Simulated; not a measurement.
# Hf6Rh2, LDA with spin-orbit coupling: a self-consistent calculation at fixed positions

Program: an electronic-structure code (development build), plane waves with its own PAW datasets. The cell is a known structure type with other elements put in, then strained and with its atoms displaced. It was generated, and needn't be a real material.

## Input

Lengths are in Å, energies in eV and positions fractional. Keys for the starting density, mixing and convergence are left out.

```yaml
crystal:
  lattice:
    - [2.983612, 5.128516, 0.000647]
    - [-2.949846, 5.109021, -0.005667]
    - [0.005081, -0.002332, 4.808154]
  atoms:
    - { symbol: Hf, position: [0.835714, 0.815838, 0.237331] }
    - { symbol: Hf, position: [0.167566, 0.670361, 0.75511] }
    - { symbol: Hf, position: [0.347963, 0.822919, 0.261198] }
    - { symbol: Hf, position: [0.163007, 0.17895, 0.745333] }
    - { symbol: Hf, position: [0.835388, 0.332087, 0.238786] }
    - { symbol: Hf, position: [0.667175, 0.15362, 0.754996] }
    - { symbol: Rh, position: [0.329951, 0.326551, 0.250781], spin: 1, spin_axis: [0.00106, -0.00049, 1.0] }
    - { symbol: Rh, position: [0.668408, 0.663419, 0.746084], spin: 1, spin_axis: [0.00106, -0.00049, 1.0] }
kpoints:
  mp_grid: { grid: [4, 4, 4], shift: [0.5, 0.0, 0.0] }
magnetization:
  noncollinear: true
  spin_orbit: true
scf:
  occupations: { method: fermi_dirac }
hamiltonian:
  pseudopotentials: { kind: paw_fr }
  xc: lda
basis:
  ecutwfc: 420
```

## Result

- Free energy: -105530.3139 eV per cell, -13191.2892 eV per atom (its zero depends on the PAW datasets)
- Energy extrapolated to zero smearing: -105530.1515 eV per cell
- Valence electrons: 190
- k-points at the start of the run: 64
- Spin: spinor wavefunctions, with every site's spin moment under 0.01 μB

Electrons near each atom are the smooth valence density's integral over a sphere (radii in Å: Hf 1.40, Rh 1.40). The spheres may overlap, only waves up to 11 Å⁻¹ are summed, and the values aren't ionic charges.

| Atom | Electrons |
|---|---|
| Hf 1 | 24.28 |
| Hf 2 | 24.26 |
| Hf 3 | 24.25 |
| Hf 4 | 24.26 |
| Hf 5 | 24.26 |
| Hf 6 | 24.24 |
| Rh 7 | 16.35 |
| Rh 8 | 16.38 |

Long-wave Fourier components of the smooth valence density, as its integral over the cell times exp(-iG·r), in electrons:

| h k l | d, Å | Re | Im |
|---|---|---|---|
| 1 0 0 | 5.148 | 7.51 | 0.96 |
| 0 1 0 | 5.119 | 5.32 | 1.70 |
| 1 1 0 | 5.119 | 2.79 | -0.92 |
| 0 0 1 | 4.808 | 2.08 | 0.13 |
| 1 0 1 | 3.516 | 14.7 | 5.13 |
| 1 0 -1 | 3.512 | -10.4 | 2.56 |
| 0 1 -1 | 3.509 | -13.9 | -3.26 |
| 1 1 -1 | 3.506 | 15.0 | 1.92 |
| 1 1 1 | 3.503 | -14.6 | 4.10 |
| 0 1 1 | 3.501 | 12.5 | 1.98 |
| 1 -1 0 | 2.967 | -13.2 | 3.25 |
| 2 1 0 | 2.967 | -13.0 | -0.12 |
| 1 2 0 | 2.950 | -13.0 | 4.48 |
| 2 0 0 | 2.574 | -52.6 | 1.31 |

This state isn't known to be the ground state.
